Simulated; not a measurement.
# Cd4As5TeCl2, r2SCAN with spin-orbit coupling: a self-consistent calculation at fixed positions

Program: an electronic-structure code (development build), plane waves with its own PAW datasets. The cell is a crystal's, with a point defect. It was generated, and needn't be a real material.

## Input

Lengths are in Å, energies in eV and positions fractional. Keys for the starting density, mixing and convergence are left out.

```yaml
crystal:
  lattice:
    - [4.232876, 4.912404, 0.150909]
    - [4.262371, -4.938382, -0.023413]
    - [1.484029, -0.15003, -8.036993]
  atoms:
    - { symbol: Cd, position: [0.115433, 0.878288, 0.978097] }
    - { symbol: Cd, position: [0.815399, 0.151373, 0.475122] }
    - { symbol: Cd, position: [0.64821, 0.325655, 0.903107] }
    - { symbol: Cd, position: [0.363324, 0.645637, 0.416051] }
    - { symbol: As, position: [0.165419, 0.094239, 0.665447] }
    - { symbol: Te, position: [0.06642, 0.167496, 0.215303] }
    - { symbol: As, position: [0.022401, 0.438212, 0.952285] }
    - { symbol: As, position: [0.425845, 0.047563, 0.465114] }
    - { symbol: As, position: [0.426674, 0.308853, 0.259788] }
    - { symbol: As, position: [0.362661, 0.467089, 0.711091] }
    - { symbol: Cl, position: [0.645626, 0.906491, 0.975045] }
    - { symbol: Cl, position: [0.889705, 0.58694, 0.433139] }
kpoints:
  mp_grid: { grid: [3, 3, 3], shift: [0.5, 0.0, 0.0] }
magnetization:
  noncollinear: true
  spin_orbit: true
scf:
  occupations: { method: gaussian, width: 0.1019 }
hamiltonian:
  pseudopotentials: { kind: paw_fr }
  xc: r2scan
total_charge: 2
basis:
  ecutwfc: 500
```

## Result

- Free energy: -66514.2614 eV per cell, -5542.8551 eV per atom (its zero depends on the PAW datasets)
- Energy extrapolated to zero smearing: -66514.2384 eV per cell
- Valence electrons: 183
- k-points at the start of the run: 14
- Spin: spinor wavefunctions, with every site's spin moment under 0.01 μB

Electrons near each atom are the smooth valence density's integral over a sphere (radii in Å: Cd 1.40, As 1.40, Te 1.40, Cl 1.28). The spheres may overlap, only waves up to 11 Å⁻¹ are summed, and the values aren't ionic charges.

| Atom | Electrons |
|---|---|
| Cd 1 | 18.47 |
| Cd 2 | 18.70 |
| Cd 3 | 18.58 |
| Cd 4 | 18.59 |
| As 5 | 13.92 |
| Te 6 | 14.16 |
| As 7 | 13.83 |
| As 8 | 14.34 |
| As 9 | 14.17 |
| As 10 | 13.78 |
| Cl 11 | 6.09 |
| Cl 12 | 6.10 |

Long-wave Fourier components of the smooth valence density, as its integral over the cell times exp(-iG·r), in electrons:

| h k l | d, Å | Re | Im |
|---|---|---|---|
| 0 0 1 | 8.055 | -8.76 | -2.10 |
| 1 0 0 | 6.381 | -0.93 | -27.2 |
| 0 1 0 | 6.379 | 4.46 | -41.2 |
| 0 1 1 | 5.412 | -11.1 | -3.86 |
| 1 0 1 | 5.275 | 23.0 | 9.81 |
| 1 -1 0 | 4.923 | 0.61 | -1.81 |
| 1 0 -1 | 4.767 | 26.6 | 5.82 |
| 0 1 -1 | 4.671 | -8.79 | 10.1 |
| 1 -1 -1 | 4.269 | -10.4 | -27.6 |
| 1 1 0 | 4.189 | 35.0 | 0.38 |
| 1 -1 1 | 4.135 | 10.1 | -29.5 |
| 0 0 2 | 4.027 | 33.3 | 35.0 |
| 1 1 1 | 3.999 | -1.75 | 7.74 |
| 0 1 2 | 3.663 | 13.5 | 3.50 |

This state isn't known to be the ground state.
